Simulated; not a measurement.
# BiRb2NaF6HSn3, r2SCAN: a self-consistent calculation at fixed positions

Program: an electronic-structure code (development build), plane waves with its own PAW datasets. The cell is a stack of two films. It was generated, and needn't be a real material.

## Input

Lengths are in Å, energies in eV and positions fractional. Keys for the starting density, mixing and convergence are left out.

```yaml
crystal:
  lattice:
    - [6.276707, -0.022001, -0.076586]
    - [3.157407, -5.204888, -0.011565]
    - [-0.104415, -0.042077, 8.567697]
  atoms:
    - { symbol: Bi, position: [0.235948, 0.048632, 0.233846] }
    - { symbol: Rb, position: [0.608963, 0.294569, 0.382126] }
    - { symbol: Rb, position: [0.979083, 0.644561, 0.090943] }
    - { symbol: Na, position: [0.952172, 0.662559, 0.550773] }
    - { symbol: F, position: [0.430392, 0.201345, 0.070429] }
    - { symbol: F, position: [0.557977, 0.895591, 0.375558] }
    - { symbol: F, position: [0.118629, 0.872164, 0.375913] }
    - { symbol: F, position: [0.951095, 0.158797, 0.082667] }
    - { symbol: F, position: [0.125381, 0.303013, 0.407851] }
    - { symbol: F, position: [0.41575, 0.697268, 0.109917] }
    - { symbol: H, position: [0.816831, 0.5015, 0.827056] }
    - { symbol: Sn, position: [0.320628, 0.96698, 0.800374] }
    - { symbol: Sn, position: [0.814446, 0.992517, 0.813583] }
    - { symbol: Sn, position: [0.349978, 0.466224, 0.782351] }
kpoints:
  mp_grid: { grid: [4, 4, 2], shift: [0.5, 0.0, 0.5] }
magnetization:
  spin_polarized: false
scf:
  occupations: { method: gaussian, width: 0.0527 }
  lower_state_search: "off"
hamiltonian:
  pseudopotentials: { kind: paw }
  xc: r2scan
basis:
  ecutwfc: 500
```

## Result

- Free energy: -43447.6880 eV per cell, -3103.4063 eV per atom (its zero depends on the PAW datasets)
- Energy extrapolated to zero smearing: -43447.6839 eV per cell
- Valence electrons: 127
- k-points at the start of the run: 16
- Spin: not polarised

Electrons near each atom are the smooth valence density's integral over a sphere (radii in Å: Bi 1.40, Rb 1.40, Na 1.40, F 0.96, H 0.66, Sn 1.40). The spheres may overlap, only waves up to 11 Å⁻¹ are summed, and the values aren't ionic charges.

| Atom | Electrons |
|---|---|
| Bi 1 | 13.26 |
| Rb 2 | 7.47 |
| Rb 3 | 7.52 |
| Na 4 | 8.33 |
| F 5 | 6.70 |
| F 6 | 6.77 |
| F 7 | 6.78 |
| F 8 | 6.78 |
| F 9 | 6.80 |
| F 10 | 6.73 |
| H 11 | 0.52 |
| Sn 12 | 12.03 |
| Sn 13 | 12.18 |
| Sn 14 | 12.18 |

Long-wave Fourier components of the smooth valence density, as its integral over the cell times exp(-iG·r), in electrons:

| h k l | d, Å | Re | Im |
|---|---|---|---|
| 0 0 1 | 8.565 | 8.21 | -6.97 |
| 1 1 0 | 5.389 | -2.24 | 3.61 |
| 1 0 0 | 5.354 | 1.17 | -23.3 |
| 0 1 0 | 5.194 | 22.3 | -0.53 |
| 1 0 -1 | 4.594 | 0.59 | -0.38 |
| 1 1 -1 | 4.594 | 28.9 | -5.47 |
| 1 1 1 | 4.529 | -12.9 | 2.13 |
| 1 0 1 | 4.487 | -12.9 | -7.31 |
| 0 1 1 | 4.461 | 0.03 | -10.6 |
| 0 1 -1 | 4.421 | 11.4 | 2.15 |
| 0 0 2 | 4.283 | -15.9 | 14.1 |
| 1 0 -2 | 3.388 | 11.2 | 21.6 |
| 1 1 -2 | 3.379 | -6.33 | 3.96 |
| 1 1 2 | 3.327 | -10.5 | 9.39 |

This state isn't known to be the ground state.
